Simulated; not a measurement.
# Bi2TbC10, PBE: a self-consistent calculation at fixed positions

Program: an electronic-structure code (development build), plane waves with its own PAW datasets. The cell is a known structure type with other elements put in, then strained and with its atoms displaced. It was generated, and needn't be a real material.

## Input

Lengths are in Å, energies in eV and positions fractional. Keys for the starting density, mixing and convergence are left out.

```yaml
crystal:
  lattice:
    - [-0.065981, 3.72733, 0.004398]
    - [3.886157, -0.065959, 0.027225]
    - [1.831701, 1.818026, -11.133192]
  atoms:
    - { symbol: Bi, position: [0.703605, 0.696213, 0.615254] }
    - { symbol: Bi, position: [0.315794, 0.30273, 0.378314] }
    - { symbol: Tb, position: [0.490739, 0.511003, 0.999361] }
    - { symbol: C, position: [0.901337, 0.925622, 0.17967] }
    - { symbol: C, position: [0.080938, 0.089626, 0.819119] }
    - { symbol: C, position: [0.276502, 0.753325, 0.487762] }
    - { symbol: C, position: [0.75704, 0.258418, 0.516566] }
    - { symbol: C, position: [0.659659, 0.940121, 0.123037] }
    - { symbol: C, position: [0.238926, 0.927422, 0.122514] }
    - { symbol: C, position: [0.352837, 0.053059, 0.875745] }
    - { symbol: C, position: [0.767748, 0.072268, 0.86972] }
    - { symbol: C, position: [0.850783, 0.854646, 0.295608] }
    - { symbol: C, position: [0.156901, 0.165022, 0.700572] }
kpoints:
  mp_grid: { grid: [5, 5, 2], shift: [0.5, 0.5, 0.5] }
magnetization:
  spin_polarized: false
scf:
  occupations: { method: fermi_dirac }
  lower_state_search: "off"
hamiltonian:
  pseudopotentials: { kind: paw }
  xc: pbe
basis:
  ecutwfc: 420
```

## Result

- Free energy: -37215.5197 eV per cell, -2862.7323 eV per atom (its zero depends on the PAW datasets)
- Energy extrapolated to zero smearing: -37215.1101 eV per cell
- Valence electrons: 89
- k-points at the start of the run: 25
- Spin: not polarised

Electrons near each atom are the smooth valence density's integral over a sphere (radii in Å: Bi 1.40, Tb 1.40, C 1.06). The spheres may overlap, only waves up to 11 Å⁻¹ are summed, and the values aren't ionic charges.

| Atom | Electrons |
|---|---|
| Bi 1 | 13.01 |
| Bi 2 | 12.91 |
| Tb 3 | 17.07 |
| C 4 | 5.70 |
| C 5 | 5.65 |
| C 6 | 3.57 |
| C 7 | 3.58 |
| C 8 | 4.66 |
| C 9 | 4.35 |
| C 10 | 4.46 |
| C 11 | 4.61 |
| C 12 | 4.01 |
| C 13 | 3.93 |

Long-wave Fourier components of the smooth valence density, as its integral over the cell times exp(-iG·r), in electrons:

| h k l | d, Å | Re | Im |
|---|---|---|---|
| 0 0 1 | 11.148 | 1.45 | -0.11 |
| 0 0 2 | 5.574 | 14.8 | -0.16 |
| 0 1 0 | 3.836 | -1.22 | 0.67 |
| 0 1 1 | 3.817 | -1.70 | 0.58 |
| 0 0 3 | 3.716 | 11.1 | 0.84 |
| 1 0 0 | 3.676 | -15.2 | -0.04 |
| 1 0 1 | 3.673 | -15.5 | -0.35 |
| 0 1 -1 | 3.462 | 1.41 | 1.11 |
| 0 1 2 | 3.423 | 1.17 | 1.97 |
| 1 0 -1 | 3.334 | -3.12 | -1.81 |
| 1 0 2 | 3.327 | -2.73 | -1.57 |
| 0 1 -2 | 2.950 | -33.2 | 1.75 |
| 0 1 3 | 2.909 | -32.2 | -0.34 |
| 1 0 -2 | 2.863 | -30.1 | 0.56 |

This state isn't known to be the ground state.
